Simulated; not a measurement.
# CrCo, PBEsol: a self-consistent calculation at fixed positions

Program: an electronic-structure code (development build), plane waves with its own PAW datasets. The cell is a known structure type with other elements put in, at an estimated volume, with no exact symmetry. It was generated, and needn't be a real material.

## Input

Lengths are in Å, energies in eV and positions fractional. Keys for the starting density, mixing and convergence are left out.

```yaml
crystal:
  lattice:
    - [3.46860663, 1.74545707, 1.59501085]
    - [1.62618512, 3.56457463, 1.6856332]
    - [1.64482126, 1.80413757, 3.39886462]
  atoms:
    - { symbol: Cr, position: [0.032706544, 0.99823515, 0.983617324], spin: 2.35, spin_axis: [0.0, 0.0, 1.0] }
    - { symbol: Co, position: [0.494852169, 0.507554107, 0.500145505], spin: 2.35, spin_axis: [0.86603, 0.0, 0.5] }
kpoints:
  mp_grid: { grid: [8, 8, 8], shift: [0.5, 0.0, 0.5] }
magnetization:
  noncollinear: true
  spin_orbit: false
scf:
  occupations: { method: fermi_dirac }
hamiltonian:
  pseudopotentials: { kind: paw }
  xc: pbesol
basis:
  ecutwfc: 420
```

## Result

The moments were held by a constraint that the input above leaves out: spin_locking {"lock_directions": true}.

- Free energy: -8441.8429 eV per cell, -4220.9214 eV per atom (its zero depends on the PAW datasets)
- Energy extrapolated to zero smearing: -8441.7966 eV per cell
- Valence electrons: 31
- k-points at the start of the run: 256
- Spin: spinor wavefunctions, with every site's spin moment under 0.01 μB

Electrons near each atom are the smooth valence density's integral over a sphere (radii in Å: Cr 1.40, Co 1.39). The spheres may overlap, only waves up to 11 Å⁻¹ are summed, and the values aren't ionic charges.

| Atom | Electrons |
|---|---|
| Cr 1 | 14.04 |
| Co 2 | 17.27 |

Long-wave Fourier components of the smooth valence density, as its integral over the cell times exp(-iG·r), in electrons:

| h k l | d, Å | Re | Im |
|---|---|---|---|
| 1 1 1 | 3.950 | -3.24 | -0.78 |
| 1 0 0 | 2.216 | -3.24 | -1.84 |
| 0 1 0 | 2.148 | -3.07 | 0.56 |
| 0 1 1 | 2.134 | 17.0 | 0.31 |
| 0 0 1 | 2.108 | -3.09 | 0.71 |
| 1 1 0 | 2.031 | 16.1 | -1.42 |
| 1 0 1 | 2.010 | 16.0 | -0.37 |
| 2 2 2 | 1.975 | 15.7 | -1.47 |
| 1 2 1 | 1.784 | 14.2 | -1.00 |
| 2 1 1 | 1.780 | 13.9 | -1.52 |
| 1 1 2 | 1.726 | 13.7 | -0.08 |
| 1 2 2 | 1.658 | -2.68 | 0.60 |
| 2 2 1 | 1.606 | -2.87 | -1.15 |
| 2 1 2 | 1.569 | -2.73 | -1.03 |
